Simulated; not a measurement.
# Cs2PbCl6, r2SCAN: a self-consistent calculation at fixed positions

Program: an electronic-structure code (development build), plane waves with its own PAW datasets. The cell is a known structure type with other elements put in, then strained and with its atoms displaced. It was generated, and needn't be a real material.

## Input

Lengths are in Å, energies in eV and positions fractional. Keys for the starting density, mixing and convergence are left out.

```yaml
crystal:
  lattice:
    - [-0.037984, 5.117194, 5.092686]
    - [5.039246, -0.01838, 5.073081]
    - [5.068268, 5.126611, -0.047401]
  atoms:
    - { symbol: Cs, position: [0.270792, 0.23568, 0.250268] }
    - { symbol: Cs, position: [0.853067, 0.675338, 0.726986] }
    - { symbol: Pb, position: [0.965735, 0.060956, 0.941851] }
    - { symbol: Cl, position: [0.746676, 0.244485, 0.251812] }
    - { symbol: Cl, position: [0.301867, 0.750586, 0.251756] }
    - { symbol: Cl, position: [0.259568, 0.797084, 0.734727] }
    - { symbol: Cl, position: [0.765168, 0.256225, 0.745071] }
    - { symbol: Cl, position: [0.250425, 0.170059, 0.794632] }
    - { symbol: Cl, position: [0.801692, 0.725096, 0.248747] }
kpoints:
  mp_grid: { grid: [3, 3, 3], shift: [0.0, 0.5, 0.5] }
magnetization:
  spin_polarized: false
scf:
  occupations: { method: fermi_dirac }
  lower_state_search: "off"
hamiltonian:
  pseudopotentials: { kind: paw }
  xc: r2scan
basis:
  ecutwfc: 500
```

## Result

- Free energy: -29803.7226 eV per cell, -3311.5247 eV per atom (its zero depends on the PAW datasets)
- Energy extrapolated to zero smearing: -29803.7218 eV per cell
- Valence electrons: 74
- k-points at the start of the run: 14
- Spin: not polarised

Electrons near each atom are the smooth valence density's integral over a sphere (radii in Å: Cs 1.40, Pb 1.40, Cl 1.28). The spheres may overlap, only waves up to 11 Å⁻¹ are summed, and the values aren't ionic charges.

| Atom | Electrons |
|---|---|
| Cs 1 | 6.69 |
| Cs 2 | 6.70 |
| Pb 3 | 12.60 |
| Cl 4 | 6.20 |
| Cl 5 | 6.20 |
| Cl 6 | 6.28 |
| Cl 7 | 6.55 |
| Cl 8 | 6.45 |
| Cl 9 | 6.18 |

Long-wave Fourier components of the smooth valence density, as the integral over the cell of the density times exp(-iG·r), in electrons:

| h k l | d, Å | Re | Im |
|---|---|---|---|
| 0 0 1 | 5.926 | 10.5 | 3.30 |
| 1 0 0 | 5.912 | 14.2 | 0.87 |
| 0 1 0 | 5.881 | 11.8 | -4.07 |
| 1 1 1 | 5.853 | 13.8 | 2.16 |
| 1 0 1 | 5.131 | 8.89 | 8.80 |
| 1 1 0 | 5.106 | 10.2 | -6.46 |
| 0 1 1 | 5.072 | 11.0 | -1.13 |
| 0 1 -1 | 3.629 | 6.45 | -9.23 |
| 1 0 -1 | 3.623 | 6.96 | -5.91 |
| 1 -1 0 | 3.611 | 3.42 | -3.02 |
| 2 1 1 | 3.610 | 7.77 | 3.91 |
| 1 1 2 | 3.604 | 6.87 | 6.46 |
| 1 2 1 | 3.575 | 8.95 | -2.68 |
| 1 0 2 | 3.096 | 5.17 | 5.77 |

This state isn't known to be the ground state.
